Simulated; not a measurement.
# Os4Ho2, a composed functional: a self-consistent calculation at fixed positions

Program: an electronic-structure code (development build), plane waves with its own PAW datasets. The cell is disordered. It was generated, and needn't be a real material.

## Input

Lengths are in Å, energies in eV and positions fractional. Keys for the starting density, mixing and convergence are left out.

```yaml
crystal:
  lattice:
    - [4.239822, -0.354216, -0.101028]
    - [0.32342, 4.643674, 0.878502]
    - [-0.339491, -0.81506, 5.887612]
  atoms:
    - { symbol: Os, position: [0.665732, 0.594875, 0.081272] }
    - { symbol: Os, position: [0.653262, 0.960386, 0.377249] }
    - { symbol: Os, position: [0.174755, 0.882809, 0.10131] }
    - { symbol: Os, position: [0.172957, 0.878508, 0.602019] }
    - { symbol: Ho, position: [0.132238, 0.372195, 0.840382] }
    - { symbol: Ho, position: [0.189942, 0.377568, 0.345292] }
kpoints:
  mp_grid: { grid: [4, 4, 3], shift: [0.0, 0.0, 0.0] }
magnetization:
  spin_polarized: false
scf:
  occupations: { method: tetrahedron }
  lower_state_search: "off"
hamiltonian:
  pseudopotentials: { kind: paw }
  xc: { exchange: slater, correlation: none }
basis:
  ecutwfc: 420
```

## Result

- Free energy: -65433.8434 eV per cell, -10905.6406 eV per atom (its zero depends on the PAW datasets)
- Valence electrons: 106
- k-points at the start of the run: 26
- Spin: not polarised

Electrons near each atom are the smooth valence density's integral over a sphere (radii in Å: Os 1.40, Ho 1.40). The spheres may overlap, only waves up to 11 Å⁻¹ are summed, and the values aren't ionic charges.

| Atom | Electrons |
|---|---|
| Os 1 | 14.99 |
| Os 2 | 14.94 |
| Os 3 | 15.07 |
| Os 4 | 14.91 |
| Ho 5 | 19.35 |
| Ho 6 | 19.44 |

Long-wave Fourier components of the smooth valence density, as the integral over the cell of the density times exp(-iG·r), in electrons:

| h k l | d, Å | Re | Im |
|---|---|---|---|
| 0 0 1 | 5.934 | 1.70 | -15.8 |
| 0 1 0 | 4.732 | -4.11 | 2.96 |
| 1 0 0 | 4.245 | 15.3 | -28.5 |
| 0 1 1 | 3.782 | -9.75 | 0.54 |
| 0 1 -1 | 3.622 | -19.5 | 6.02 |
| 1 0 -1 | 3.570 | -6.30 | -7.27 |
| 1 0 1 | 3.346 | 9.66 | 13.8 |
| 1 -1 0 | 3.183 | 6.43 | 13.5 |
| 1 1 0 | 3.137 | -16.7 | -3.45 |
| 0 0 2 | 2.967 | -0.50 | 8.96 |
| 1 -1 -1 | 2.905 | 3.94 | -3.62 |
| 1 1 -1 | 2.797 | 0.03 | -17.7 |
| 1 1 1 | 2.749 | 7.06 | -10.4 |
| 1 -1 1 | 2.715 | 8.60 | -13.1 |

This state isn't known to be the ground state. Spin polarisation was switched off, and a magnetic state may lie much lower.
